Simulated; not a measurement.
# Ni4Sb2Te4, PBE: a self-consistent calculation at fixed positions

Program: an electronic-structure code (development build), plane waves with its own PAW datasets. The cell is a crystal's, with a point defect. It was generated, and needn't be a real material.

## Input

Lengths are in Å, energies in eV and positions fractional. Keys for the starting density, mixing and convergence are left out.

```yaml
crystal:
  lattice:
    - [1.876198, 3.387445, -0.015495]
    - [-1.921864, 3.41381, 0.043893]
    - [-0.23825, 0.065774, 15.672758]
  atoms:
    - { symbol: Ni, position: [0.984832, 0.015132, 0.164704] }
    - { symbol: Sb, position: [0.988448, 0.013566, 0.663147] }
    - { symbol: Ni, position: [0.00362, 0.997916, 0.333] }
    - { symbol: Ni, position: [0.003896, 0.997887, 0.834241] }
    - { symbol: Sb, position: [0.319563, 0.329446, 0.248076] }
    - { symbol: Ni, position: [0.660346, 0.665595, 0.751153] }
    - { symbol: Te, position: [0.321548, 0.330601, 0.588708] }
    - { symbol: Te, position: [0.664914, 0.667182, 0.082495] }
    - { symbol: Te, position: [0.342988, 0.330135, 0.915465] }
    - { symbol: Te, position: [0.668114, 0.657144, 0.41519] }
kpoints:
  mp_grid: { grid: [6, 5, 2], shift: [0.5, 0.0, 0.5] }
magnetization:
  spin_polarized: false
scf:
  occupations: { method: fermi_dirac }
  lower_state_search: "off"
hamiltonian:
  pseudopotentials: { kind: paw }
  xc: pbe
basis:
  ecutwfc: 420
```

## Result

- Free energy: -64245.3769 eV per cell, -6424.5377 eV per atom (its zero depends on the PAW datasets)
- Energy extrapolated to zero smearing: -64245.2602 eV per cell
- Valence electrons: 166
- k-points at the start of the run: 30
- Spin: not polarised

Electrons near each atom are the smooth valence density's integral over a sphere (radii in Å: Ni 1.38, Sb 1.40, Te 1.40). The spheres may overlap, only waves up to 11 Å⁻¹ are summed, and the values aren't ionic charges.

| Atom | Electrons |
|---|---|
| Ni 1 | 17.93 |
| Sb 2 | 13.66 |
| Ni 3 | 17.91 |
| Ni 4 | 17.71 |
| Sb 5 | 13.26 |
| Ni 6 | 17.61 |
| Te 7 | 14.48 |
| Te 8 | 14.12 |
| Te 9 | 14.07 |
| Te 10 | 14.15 |

Long-wave Fourier components of the smooth valence density, as its integral over the cell times exp(-iG·r), in electrons:

| h k l | d, Å | Re | Im |
|---|---|---|---|
| 0 0 1 | 15.667 | 2.27 | 0.79 |
| 0 0 2 | 7.833 | -34.4 | 2.51 |
| 0 0 3 | 5.222 | -3.29 | -3.65 |
| 0 0 4 | 3.917 | -28.3 | -4.15 |
| 1 1 0 | 3.400 | 20.0 | -6.00 |
| 0 1 0 | 3.334 | 20.0 | 1.61 |
| 1 1 1 | 3.329 | 5.41 | -4.81 |
| 1 1 -1 | 3.317 | 0.29 | 6.60 |
| 1 0 0 | 3.296 | 20.3 | 4.74 |
| 0 1 1 | 3.282 | -0.60 | -6.61 |
| 0 1 -1 | 3.241 | 6.05 | 6.50 |
| 1 0 -1 | 3.240 | 3.29 | 8.52 |
| 1 0 1 | 3.211 | -1.15 | -7.06 |
| 0 0 5 | 3.133 | 3.88 | 6.88 |

This state isn't known to be the ground state.
